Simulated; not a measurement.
# B4La2Ga4, a composed functional: a self-consistent calculation at fixed positions

Program: an electronic-structure code (development build), plane waves with its own PAW datasets. The cell is a known structure type with other elements put in, at an estimated volume. It was generated, and needn't be a real material.

## Input

Lengths are in Å, energies in eV and positions fractional. Keys for the starting density, mixing and convergence are left out.

```yaml
crystal:
  lattice:
    - [6.156454, 0.0, 0.0]
    - [0.0, 6.156454, 0.0]
    - [0.0, 0.0, 4.015652]
  atoms:
    - { symbol: B, position: [0.3626, 0.8626, 0.5] }
    - { symbol: B, position: [0.1374, 0.3626, 0.5] }
    - { symbol: B, position: [0.6374, 0.1374, 0.5] }
    - { symbol: B, position: [0.8626, 0.6374, 0.5] }
    - { symbol: La, position: [0.0, 0.0, 0.0] }
    - { symbol: La, position: [0.5, 0.5, 0.0] }
    - { symbol: Ga, position: [0.1611, 0.6611, 0.5] }
    - { symbol: Ga, position: [0.3389, 0.1611, 0.5] }
    - { symbol: Ga, position: [0.8389, 0.3389, 0.5] }
    - { symbol: Ga, position: [0.6611, 0.8389, 0.5] }
kpoints:
  mp_grid: { grid: [3, 3, 5], shift: [0.0, 0.0, 0.0] }
magnetization:
  spin_polarized: false
scf:
  occupations: { method: fermi_dirac }
  lower_state_search: "off"
hamiltonian:
  pseudopotentials: { kind: paw }
  xc: { exchange: r2scan, correlation: pbe }
basis:
  ecutwfc: 500
```

## Result

- Free energy: -28305.8669 eV per cell, -2830.5867 eV per atom (its zero depends on the PAW datasets)
- Energy extrapolated to zero smearing: -28305.8065 eV per cell
- Valence electrons: 86
- k-points at the start of the run: 9
- Spin: not polarised

Electrons near each atom are the smooth valence density's integral over a sphere (radii in Å: B 1.15, La 1.40, Ga 1.40). The spheres may overlap, only waves up to 11 Å⁻¹ are summed, and the values aren't ionic charges.

| Atom | Electrons |
|---|---|
| B 1 | 3.53 |
| B 2 | 3.53 |
| B 3 | 3.53 |
| B 4 | 3.53 |
| La 5 | 8.28 |
| La 6 | 8.28 |
| Ga 7 | 13.37 |
| Ga 8 | 13.37 |
| Ga 9 | 13.37 |
| Ga 10 | 13.37 |

Long-wave Fourier components of the smooth valence density, as its integral over the cell times exp(-iG·r), in electrons:

| h k l | d, Å | Re | Im |
|---|---|---|---|
| 1 1 0 | 4.353 | -2.80 | 0.00 |
| 1 -1 0 | 4.353 | -2.80 | 0.00 |
| 0 0 1 | 4.016 | -37.9 | 0.00 |
| 0 2 0 | 3.078 | -9.19 | 0.00 |
| 2 0 0 | 3.078 | -9.19 | 0.00 |
| 1 1 1 | 2.952 | 20.2 | 0.00 |
| 1 1 -1 | 2.952 | 20.2 | 0.00 |
| 1 -1 1 | 2.952 | 20.2 | 0.00 |
| 1 -1 -1 | 2.952 | 20.2 | 0.00 |
| 1 2 0 | 2.753 | -22.3 | 0.00 |
| 1 -2 0 | 2.753 | 22.3 | 0.00 |
| 2 1 0 | 2.753 | 22.3 | 0.00 |
| 2 -1 0 | 2.753 | -22.3 | 0.00 |
| 0 2 1 | 2.443 | 20.1 | 0.00 |

This state isn't known to be the ground state.
